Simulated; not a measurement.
# O4CaGeLi2, a composed functional: a self-consistent calculation at fixed positions

Program: an electronic-structure code (development build), plane waves with its own PAW datasets. The cell matches entry 1529969 of the Crystallography Open Database, at 1.018 times its volume per atom.

## Input

Lengths are in Å, energies in eV and positions fractional. Keys for the starting density, mixing and convergence are left out.

```yaml
crystal:
  lattice:
    - [-2.585974, 2.585974, 3.317351]
    - [2.585974, -2.585974, 3.317351]
    - [2.585974, 2.585974, -3.317351]
  atoms:
    - { symbol: O, position: [0.348, 0.348, 0.398] }
    - { symbol: O, position: [0.652, 0.05, 0.0] }
    - { symbol: O, position: [0.95, 0.95, 0.602] }
    - { symbol: O, position: [0.05, 0.652, 0.0] }
    - { symbol: Ca, position: [0.5, 0.5, 0.0] }
    - { symbol: Ge, position: [0.0, 0.0, 0.0] }
    - { symbol: Li, position: [0.75, 0.25, 0.5] }
    - { symbol: Li, position: [0.25, 0.75, 0.5] }
kpoints:
  mp_grid: { grid: [3, 3, 3], shift: [0, 0, 0] }
magnetization:
  spin_polarized: false
scf:
  occupations: { method: fermi_dirac }
hamiltonian:
  pseudopotentials: { kind: paw }
  xc:
    exchange: pbe
    correlation: pbe
    exx: { coeff: 0.287, omega: 0.181 }
basis:
  ecutwfc: 420
```

## Result

The hybrid ran on the mesh above. Its free energy and density were then corrected to a 5×5×5 mesh, by adding the change that a PBE run showed between the two meshes.

- Free energy: -8800.4853 eV per cell, -1100.0607 eV per atom (its zero depends on the PAW datasets)
- Valence electrons: 54
- k-points at the start of the run: 6
- Spin: not polarised

Electrons near each atom are the smooth valence density's integral over a sphere (radii in Å: O 0.95, Ca 1.40, Ge 1.40, Li 1.40). The spheres may overlap, only waves up to 11 Å⁻¹ are summed, and the values aren't ionic charges.

| Atom | Electrons |
|---|---|
| O 1 | 5.80 |
| O 2 | 5.80 |
| O 3 | 5.80 |
| O 4 | 5.80 |
| Ca 5 | 8.44 |
| Ge 6 | 15.04 |
| Li 7 | 3.66 |
| Li 8 | 3.66 |

Long-wave Fourier components of the smooth valence density, as its integral over the cell times exp(-iG·r), in electrons:

| h k l | d, Å | Re | Im |
|---|---|---|---|
| 0 1 0 | 4.079 | 7.93 | 0.00 |
| 0 1 -1 | 4.079 | 7.93 | 0.00 |
| 1 0 0 | 4.079 | 7.93 | 0.00 |
| 1 0 -1 | 4.079 | 7.93 | 0.00 |
| 0 0 1 | 3.657 | 14.8 | 0.00 |
| 1 -1 0 | 3.657 | 14.8 | 0.00 |
| 1 1 -1 | 3.317 | 6.23 | 0.00 |
| 1 -1 1 | 2.586 | 3.95 | 0.00 |
| 1 -1 -1 | 2.586 | 3.95 | 0.00 |
| 0 2 -1 | 2.457 | 16.1 | -13.5 |
| 1 1 0 | 2.457 | 16.1 | 13.5 |
| 1 1 -2 | 2.457 | 16.1 | 13.5 |
| 2 0 -1 | 2.457 | 16.1 | -13.5 |
| 2 -1 0 | 2.184 | 1.70 | -6.31 |

This state isn't known to be the ground state.
